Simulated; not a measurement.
# Au3Ni, HSE06: a self-consistent calculation at fixed positions

Program: an electronic-structure code (development build), plane waves with its own PAW datasets. The cell is a known structure type with other elements put in, at an estimated volume. It was generated, and needn't be a real material.

## Input

Lengths are in Å, energies in eV and positions fractional. Keys for the starting density, mixing and convergence are left out.

```yaml
crystal:
  lattice:
    - [4.00998, 0.0, 0.0]
    - [0.0, 4.00998, 0.0]
    - [0.0, 0.0, 4.00998]
  atoms:
    - { symbol: Au, position: [0.0, 0.5, 0.5], spin: 0.0 }
    - { symbol: Au, position: [0.5, 0.0, 0.5], spin: 0.0 }
    - { symbol: Au, position: [0.5, 0.5, 0.0], spin: 0.0 }
    - { symbol: Ni, position: [0.0, 0.0, 0.0], spin: 2.0 }
kpoints:
  mp_grid: { grid: [5, 5, 5], shift: [0, 0, 0] }
magnetization:
  spin_polarized: true
scf:
  occupations: { method: fermi_dirac }
hamiltonian:
  pseudopotentials: { kind: paw }
  xc: hse06
basis:
  ecutwfc: 420
```

## Result

- Free energy: -45294.5415 eV per cell, -11323.6354 eV per atom (its zero depends on the PAW datasets)
- Energy extrapolated to zero smearing: -45294.5089 eV per cell
- Valence electrons: 75
- k-points at the start of the run: 10
- Spin: collinear
- Total spin moment of the cell: about 1.0 μB

Electrons near each atom are the smooth valence density's integral over a sphere (radii in Å: Au 1.40, Ni 1.38). The spheres may overlap, only waves up to 11 Å⁻¹ are summed, and the values aren't ionic charges. The spin moments are the program's own, from other spheres that don't overlap.

| Atom | Electrons | Spin moment, μB |
|---|---|---|
| Au 1 | 17.90 | 0.00 |
| Au 2 | 17.91 | 0.00 |
| Au 3 | 17.90 | 0.00 |
| Ni 4 | 17.27 | 1.03 |

Long-wave Fourier components of the smooth valence density, as its integral over the cell times exp(-iG·r), in electrons:

| h k l | d, Å | Re | Im |
|---|---|---|---|
| 0 0 1 | 4.010 | 0.84 | 0.00 |
| 0 1 0 | 4.010 | 0.90 | 0.00 |
| 1 0 0 | 4.010 | 0.84 | 0.00 |
| 0 1 1 | 2.836 | 2.12 | 0.00 |
| 0 1 -1 | 2.836 | 2.12 | 0.00 |
| 1 0 1 | 2.836 | 2.06 | 0.00 |
| 1 0 -1 | 2.836 | 2.06 | 0.00 |
| 1 1 0 | 2.836 | 2.12 | 0.00 |
| 1 -1 0 | 2.836 | 2.12 | 0.00 |
| 1 1 1 | 2.315 | 38.2 | 0.00 |
| 1 1 -1 | 2.315 | 38.2 | 0.00 |
| 1 -1 1 | 2.315 | 38.2 | 0.00 |
| 1 -1 -1 | 2.315 | 38.2 | 0.00 |
| 0 0 2 | 2.005 | 31.8 | 0.00 |

This state isn't known to be the ground state.
